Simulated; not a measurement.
# NiMn3N, r2SCAN: a self-consistent calculation at fixed positions

Program: an electronic-structure code (development build), plane waves with its own PAW datasets. The cell is strained, with displaced atoms. It was generated, and needn't be a real material.

## Input

Lengths are in Å, energies in eV and positions fractional. Keys for the starting density, mixing and convergence are left out.

```yaml
crystal:
  lattice:
    - [3.993955, 0.01724, 0.011895]
    - [0.01724, 3.997483, 0.033461]
    - [0.011895, 0.033461, 4.024213]
  atoms:
    - { symbol: Ni, position: [0.941254, 0.948268, 0.030155] }
    - { symbol: Mn, position: [0.968175, 0.518386, 0.503591] }
    - { symbol: Mn, position: [0.46534, 0.993792, 0.487301] }
    - { symbol: Mn, position: [0.443806, 0.461969, 0.955331] }
    - { symbol: "N", position: [0.454636, 0.504748, 0.472431] }
kpoints:
  mp_grid: { grid: [5, 5, 5], shift: [0.0, 0.0, 0.0] }
magnetization:
  spin_polarized: false
scf:
  occupations: { method: tetrahedron }
  lower_state_search: "off"
hamiltonian:
  pseudopotentials: { kind: paw }
  xc: r2scan
basis:
  ecutwfc: 500
```

## Result

- Free energy: -17938.4840 eV per cell, -3587.6968 eV per atom (its zero depends on the PAW datasets)
- Valence electrons: 68
- k-points at the start of the run: 63
- Spin: not polarised

Electrons near each atom are the smooth valence density's integral over a sphere (radii in Å: Ni 1.38, Mn 1.40, N 1.02). The spheres may overlap, only waves up to 11 Å⁻¹ are summed, and the values aren't ionic charges.

| Atom | Electrons |
|---|---|
| Ni 1 | 17.32 |
| Mn 2 | 14.68 |
| Mn 3 | 14.64 |
| Mn 4 | 14.58 |
| N 5 | 5.05 |

Long-wave Fourier components of the smooth valence density, as the integral over the cell of the density times exp(-iG·r), in electrons:

| h k l | d, Å | Re | Im |
|---|---|---|---|
| 0 0 1 | 4.024 | -1.33 | -0.88 |
| 0 1 0 | 3.997 | -1.04 | 4.01 |
| 1 0 0 | 3.994 | -0.74 | 0.03 |
| 0 1 1 | 2.860 | 7.55 | -5.39 |
| 1 0 1 | 2.843 | 7.51 | -1.02 |
| 1 1 0 | 2.837 | 1.83 | 11.5 |
| 1 0 -1 | 2.826 | 4.49 | 5.83 |
| 1 -1 0 | 2.813 | 6.75 | -2.17 |
| 0 1 -1 | 2.812 | 4.52 | 5.77 |
| 1 1 1 | 2.336 | 30.2 | 14.6 |
| 1 -1 -1 | 2.314 | 33.7 | 4.57 |
| 1 1 -1 | 2.302 | 29.7 | 13.8 |
| 1 -1 1 | 2.297 | 33.4 | 4.99 |
| 0 0 2 | 2.012 | 33.0 | 1.71 |

This state isn't known to be the ground state. Spin polarisation was switched off, and a magnetic state may lie much lower.
